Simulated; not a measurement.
# Au4Pb2P4, PBE: a self-consistent calculation at fixed positions

Program: an electronic-structure code (development build), plane waves with its own PAW datasets. The cell is strained, with displaced atoms. It was generated, and needn't be a real material.

## Input

Lengths are in Å, energies in eV and positions fractional. Keys for the starting density, mixing and convergence are left out.

```yaml
crystal:
  lattice:
    - [3.286759, 0.069406, -0.041817]
    - [1.521446, -5.771773, -0.016741]
    - [0.144952, 0.008224, -11.754939]
  atoms:
    - { symbol: Au, position: [0.171376, 0.538601, 0.748262] }
    - { symbol: Au, position: [0.835769, 0.412337, 0.256834] }
    - { symbol: Au, position: [0.048545, 0.002842, 0.018345] }
    - { symbol: Au, position: [0.130394, 0.990883, 0.498484] }
    - { symbol: Pb, position: [0.514512, 0.067481, 0.764521] }
    - { symbol: Pb, position: [0.484507, 0.940704, 0.253097] }
    - { symbol: P, position: [0.210543, 0.587949, 0.95872] }
    - { symbol: P, position: [0.836271, 0.447477, 0.455303] }
    - { symbol: P, position: [0.767803, 0.380975, 0.046884] }
    - { symbol: P, position: [0.257424, 0.579784, 0.527008] }
kpoints:
  mp_grid: { grid: [6, 3, 2], shift: [0.0, 0.5, 0.0] }
magnetization:
  spin_polarized: false
scf:
  occupations: { method: fermi_dirac }
  lower_state_search: "off"
hamiltonian:
  pseudopotentials: { kind: paw }
  xc: pbe
basis:
  ecutwfc: 420
```

## Result

- Free energy: -79432.3010 eV per cell, -7943.2301 eV per atom (its zero depends on the PAW datasets)
- Energy extrapolated to zero smearing: -79432.2286 eV per cell
- Valence electrons: 124
- k-points at the start of the run: 20
- Spin: not polarised

Electrons near each atom are the smooth valence density's integral over a sphere (radii in Å: Au 1.40, Pb 1.40, P 1.39). The spheres may overlap, only waves up to 11 Å⁻¹ are summed, and the values aren't ionic charges.

| Atom | Electrons |
|---|---|
| Au 1 | 17.78 |
| Au 2 | 17.88 |
| Au 3 | 17.92 |
| Au 4 | 17.76 |
| Pb 5 | 11.92 |
| Pb 6 | 11.94 |
| P 7 | 4.64 |
| P 8 | 5.28 |
| P 9 | 4.87 |
| P 10 | 5.23 |

Long-wave Fourier components of the smooth valence density, as its integral over the cell times exp(-iG·r), in electrons:

| h k l | d, Å | Re | Im |
|---|---|---|---|
| 0 0 1 | 11.752 | -0.26 | -2.98 |
| 0 0 2 | 5.876 | -10.1 | 0.65 |
| 0 1 0 | 5.803 | 11.3 | -4.56 |
| 0 1 -1 | 5.204 | 7.69 | 1.36 |
| 0 1 1 | 5.202 | -3.22 | -6.24 |
| 0 1 -2 | 4.130 | 28.6 | 7.73 |
| 0 1 2 | 4.128 | 29.3 | 2.78 |
| 0 0 3 | 3.917 | -1.05 | -5.88 |
| 0 1 -3 | 3.248 | -3.96 | 0.92 |
| 0 1 3 | 3.246 | -2.76 | -3.26 |
| 1 0 0 | 3.195 | 18.3 | -13.3 |
| 1 1 0 | 3.126 | 6.03 | -12.3 |
| 1 0 1 | 3.103 | 22.8 | 3.23 |
| 1 0 -1 | 3.064 | -18.4 | 7.28 |

This state isn't known to be the ground state.
